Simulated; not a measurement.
# Co2VGa, r2SCAN: a self-consistent calculation at fixed positions

Program: an electronic-structure code (development build), plane waves with its own PAW datasets. The cell is disordered. It was generated, and needn't be a real material.

## Input

Lengths are in Å, energies in eV and positions fractional. Keys for the starting density, mixing and convergence are left out.

```yaml
crystal:
  lattice:
    - [3.682751, -0.174293, -1.038727]
    - [0.351607, 3.421021, 0.022802]
    - [0.499576, 1.224835, 3.851982]
  atoms:
    - { symbol: Co, position: [0.427504, 0.615666, 0.157757] }
    - { symbol: Co, position: [0.956402, 0.015639, 0.18599] }
    - { symbol: V, position: [0.832564, 0.678703, 0.750691] }
    - { symbol: Ga, position: [0.350643, 0.254328, 0.703544] }
kpoints:
  mp_grid: { grid: [5, 6, 5], shift: [0.5, 0.0, 0.5] }
magnetization:
  spin_polarized: false
scf:
  occupations: { method: cold, width: 0.0264 }
  lower_state_search: "off"
hamiltonian:
  pseudopotentials: { kind: paw }
  xc: r2scan
basis:
  ecutwfc: 500
```

## Result

- Free energy: -16969.0525 eV per cell, -4242.2631 eV per atom (its zero depends on the PAW datasets)
- Energy extrapolated to zero smearing: -16969.0524 eV per cell
- Valence electrons: 60
- k-points at the start of the run: 76
- Spin: not polarised

Electrons near each atom are the smooth valence density's integral over a sphere (radii in Å: Co 1.39, V 1.40, Ga 1.40). The spheres may overlap, only waves up to 11 Å⁻¹ are summed, and the values aren't ionic charges.

| Atom | Electrons |
|---|---|
| Co 1 | 17.11 |
| Co 2 | 16.99 |
| V 3 | 12.53 |
| Ga 4 | 12.63 |

Long-wave Fourier components of the smooth valence density, as the integral over the cell of the density times exp(-iG·r), in electrons:

| h k l | d, Å | Re | Im |
|---|---|---|---|
| 0 0 1 | 3.800 | 10.3 | -5.16 |
| 1 0 0 | 3.764 | -0.37 | -2.20 |
| 0 1 0 | 3.242 | -0.86 | 5.89 |
| 0 1 1 | 3.004 | 6.94 | -0.71 |
| 1 0 -1 | 2.950 | 1.78 | 3.17 |
| 1 1 0 | 2.597 | 8.69 | 4.57 |
| 1 0 1 | 2.464 | -1.08 | -2.20 |
| 1 -1 -1 | 2.398 | -17.7 | 11.2 |
| 1 -1 0 | 2.337 | 24.4 | 4.04 |
| 1 1 1 | 2.301 | 5.83 | -32.8 |
| 0 1 -1 | 2.142 | -6.32 | 11.3 |
| 1 1 -1 | 2.015 | 15.4 | 25.4 |
| 0 1 2 | 1.942 | 0.10 | -1.37 |
| 0 0 2 | 1.900 | -20.7 | -18.4 |

This state isn't known to be the ground state. Spin polarisation was switched off, and a magnetic state may lie much lower.
